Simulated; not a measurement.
# GaKO2, a composed functional: a self-consistent calculation at fixed positions

Program: an electronic-structure code (development build), plane waves with its own PAW datasets. The cell is a known structure type with other elements put in, at an estimated volume, with no exact symmetry. It was generated, and needn't be a real material.

## Input

Lengths are in Å, energies in eV and positions fractional. Keys for the starting density, mixing and convergence are left out.

```yaml
crystal:
  lattice:
    - [3.26553043, -0.03798508, -0.04032785]
    - [-1.66566138, 2.83817843, 0.01820565]
    - [-1.71722817, 0.95459963, 5.96796626]
  atoms:
    - { symbol: Ga, position: [0.49889, 0.492222, 0.501668] }
    - { symbol: K, position: [0.988931, 0.986189, 0.991988] }
    - { symbol: O, position: [0.22276, 0.765539, 0.66849] }
    - { symbol: O, position: [0.77603, 0.235636, 0.332399] }
kpoints:
  mp_grid: { grid: [6, 6, 3], shift: [0.0, 0.0, 0.0] }
magnetization:
  spin_polarized: false
scf:
  occupations: { method: tetrahedron }
  lower_state_search: "off"
hamiltonian:
  pseudopotentials: { kind: paw }
  xc: { exchange: slater, correlation: pbe }
basis:
  ecutwfc: 420
```

## Result

- Free energy: -6244.8965 eV per cell, -1561.2241 eV per atom (its zero depends on the PAW datasets)
- Valence electrons: 34
- k-points at the start of the run: 56
- Spin: not polarised

Electrons near each atom are the smooth valence density's integral over a sphere (radii in Å: Ga 1.40, K 1.40, O 0.95). The spheres may overlap, only waves up to 11 Å⁻¹ are summed, and the values aren't ionic charges.

| Atom | Electrons |
|---|---|
| Ga 1 | 12.18 |
| K 2 | 7.90 |
| O 3 | 5.55 |
| O 4 | 5.54 |

Long-wave Fourier components of the smooth valence density, as the integral over the cell of the density times exp(-iG·r), in electrons:

| h k l | d, Å | Re | Im |
|---|---|---|---|
| 0 0 1 | 5.947 | -9.63 | 0.50 |
| 0 0 2 | 2.974 | 9.23 | 0.34 |
| 1 -1 -1 | 2.827 | -1.77 | -0.03 |
| 0 1 0 | 2.785 | -3.13 | -0.01 |
| 1 0 0 | 2.754 | -2.53 | 0.26 |
| 1 -1 0 | 2.702 | 4.99 | -0.49 |
| 0 1 1 | 2.686 | 5.38 | 0.99 |
| 1 0 -1 | 2.686 | 5.19 | 0.18 |
| 1 -1 -2 | 2.427 | 17.3 | -0.56 |
| 0 1 -1 | 2.385 | 17.8 | 0.60 |
| 1 0 1 | 2.346 | 17.2 | 0.43 |
| 1 0 -2 | 2.225 | 1.08 | -0.27 |
| 0 1 2 | 2.210 | 1.28 | 0.38 |
| 1 -1 1 | 2.207 | 0.64 | 0.53 |

This state isn't known to be the ground state.
